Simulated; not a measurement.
# HoNi5, PBE +U: a self-consistent calculation at fixed positions

Program: an electronic-structure code (development build), plane waves with its own PAW datasets. The cell matches entry 1537728 of the Crystallography Open Database, at 1.028 times its volume per atom.

## Input

Lengths are in Å, energies in eV and positions fractional. Keys for the starting density, mixing and convergence are left out.

```yaml
crystal:
  lattice:
    - [4.91224021, 0.0, 0.0]
    - [-2.4561201, 4.25412921, 0.0]
    - [0.0, 0.0, 4.00286515]
  atoms:
    - { symbol: Ho, position: [0.0, 0.0, 0.0], spin: 4.0 }
    - { symbol: Ni, position: [0.3333, 0.6667, 0.0], spin: -2.0 }
    - { symbol: Ni, position: [0.6666, 0.3333, 0.0], spin: 2.0 }
    - { symbol: Ni, position: [0.5, 0.0, 0.5], spin: -2.0 }
    - { symbol: Ni, position: [0.5, 0.5, 0.5], spin: 2.0 }
    - { symbol: Ni, position: [0.0, 0.5, 0.5], spin: -2.0 }
kpoints:
  mp_grid: { grid: [4, 4, 5], shift: [0.0, 0.0, 0.0] }
magnetization:
  spin_polarized: true
scf:
  occupations: { method: fermi_dirac }
hamiltonian:
  pseudopotentials: { kind: paw }
  xc: pbe
  hubbard:
    projectors: all-electron-ortho-atomic
    sites:
      - { species: Ho, l: f, u_eff: 6.47 }
      - { species: Ni, l: d, u_eff: 1.78 }
basis:
  ecutwfc: 420
```

## Result

- Free energy: -40514.9296 eV per cell, -6752.4883 eV per atom (its zero depends on the PAW datasets)
- Energy extrapolated to zero smearing: -40514.8389 eV per cell
- Valence electrons: 111
- k-points at the start of the run: 42 (the crystal's symmetry wasn't imposed)
- Spin: collinear
- Total spin moment of the cell: about 2.0 μB

Electrons near each atom are the smooth valence density's integral over a sphere (radii in Å: Ho 1.40, Ni 1.38). The spheres may overlap, only waves up to 11 Å⁻¹ are summed, and the values aren't ionic charges. The spin moments are the program's own, from other spheres that don't overlap.

| Atom | Electrons | Spin moment, μB |
|---|---|---|
| Ho 1 | 18.76 | 4.09 |
| Ni 2 | 17.89 | -0.40 |
| Ni 3 | 17.89 | -0.40 |
| Ni 4 | 17.87 | -0.51 |
| Ni 5 | 17.87 | -0.51 |
| Ni 6 | 17.87 | -0.51 |

Long-wave Fourier components of the smooth valence density, as its integral over the cell times exp(-iG·r), in electrons:

| h k l | d, Å | Re | Im |
|---|---|---|---|
| 0 1 0 | 4.254 | -14.8 | 0.00 |
| 1 0 0 | 4.254 | -14.8 | 0.00 |
| 1 -1 0 | 4.254 | -14.8 | 0.00 |
| 0 0 1 | 4.003 | 0.63 | 0.00 |
| 0 1 1 | 2.915 | 13.1 | 0.00 |
| 0 1 -1 | 2.915 | 13.1 | 0.00 |
| 1 0 1 | 2.915 | 13.1 | 0.00 |
| 1 0 -1 | 2.915 | 13.1 | 0.00 |
| 1 -1 1 | 2.915 | 13.1 | 0.00 |
| 1 -1 -1 | 2.915 | 13.1 | 0.00 |
| 1 1 0 | 2.456 | 23.5 | 0.01 |
| 1 -2 0 | 2.456 | 23.5 | 0.01 |
| 2 -1 0 | 2.456 | 23.5 | 0.02 |
| 0 2 0 | 2.127 | 31.8 | 0.00 |

This state isn't known to be the ground state. An open f shell has many self-consistent states, and a run often ends in a higher one.
